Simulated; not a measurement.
# InAg3, PBEsol: a self-consistent calculation at fixed positions

Program: an electronic-structure code (development build), plane waves with its own PAW datasets. The cell matches entry 1510013 of the Crystallography Open Database, at 1.049 times its volume per atom.

## Input

Lengths are in Å, energies in eV and positions fractional. Keys for the starting density, mixing and convergence are left out.

```yaml
crystal:
  lattice:
    - [4.21038093, 0.0, 0.0]
    - [0.0, 4.21038093, 0.0]
    - [0.0, 0.0, 4.21038093]
  atoms:
    - { symbol: In, position: [0.0, 0.0, 0.0] }
    - { symbol: Ag, position: [0.0, 0.5, 0.5] }
    - { symbol: Ag, position: [0.5, 0.0, 0.5] }
    - { symbol: Ag, position: [0.5, 0.5, 0.0] }
kpoints:
  mp_grid: { grid: [4, 4, 4], shift: [0.0, 0.0, 0.0] }
magnetization:
  spin_polarized: false
scf:
  occupations: { method: gaussian, width: 0.0673 }
  lower_state_search: "off"
hamiltonian:
  pseudopotentials: { kind: paw }
  xc: pbesol
basis:
  ecutwfc: 420
```

## Result

- Free energy: -28092.3424 eV per cell, -7023.0856 eV per atom (its zero depends on the PAW datasets)
- Energy extrapolated to zero smearing: -28092.3385 eV per cell
- Valence electrons: 70
- k-points at the start of the run: 10
- Spin: not polarised

Electrons near each atom are the smooth valence density's integral over a sphere (radii in Å: In 1.40, Ag 1.40). The spheres may overlap, only waves up to 11 Å⁻¹ are summed, and the values aren't ionic charges.

| Atom | Electrons |
|---|---|
| In 1 | 11.49 |
| Ag 2 | 18.06 |
| Ag 3 | 18.06 |
| Ag 4 | 18.06 |

Long-wave Fourier components of the smooth valence density, as its integral over the cell times exp(-iG·r), in electrons:

| h k l | d, Å | Re | Im |
|---|---|---|---|
| 0 0 1 | 4.210 | -5.69 | 0.00 |
| 0 1 0 | 4.210 | -5.69 | 0.00 |
| 1 0 0 | 4.210 | -5.69 | 0.00 |
| 0 1 1 | 2.977 | -5.05 | 0.00 |
| 0 1 -1 | 2.977 | -5.05 | 0.00 |
| 1 0 1 | 2.977 | -5.05 | 0.00 |
| 1 0 -1 | 2.977 | -5.05 | 0.00 |
| 1 1 0 | 2.977 | -5.05 | 0.00 |
| 1 -1 0 | 2.977 | -5.05 | 0.00 |
| 1 1 1 | 2.431 | 37.6 | 0.00 |
| 1 1 -1 | 2.431 | 37.6 | 0.00 |
| 1 -1 1 | 2.431 | 37.6 | 0.00 |
| 1 -1 -1 | 2.431 | 37.6 | 0.00 |
| 0 0 2 | 2.105 | 31.8 | 0.00 |

This state isn't known to be the ground state.
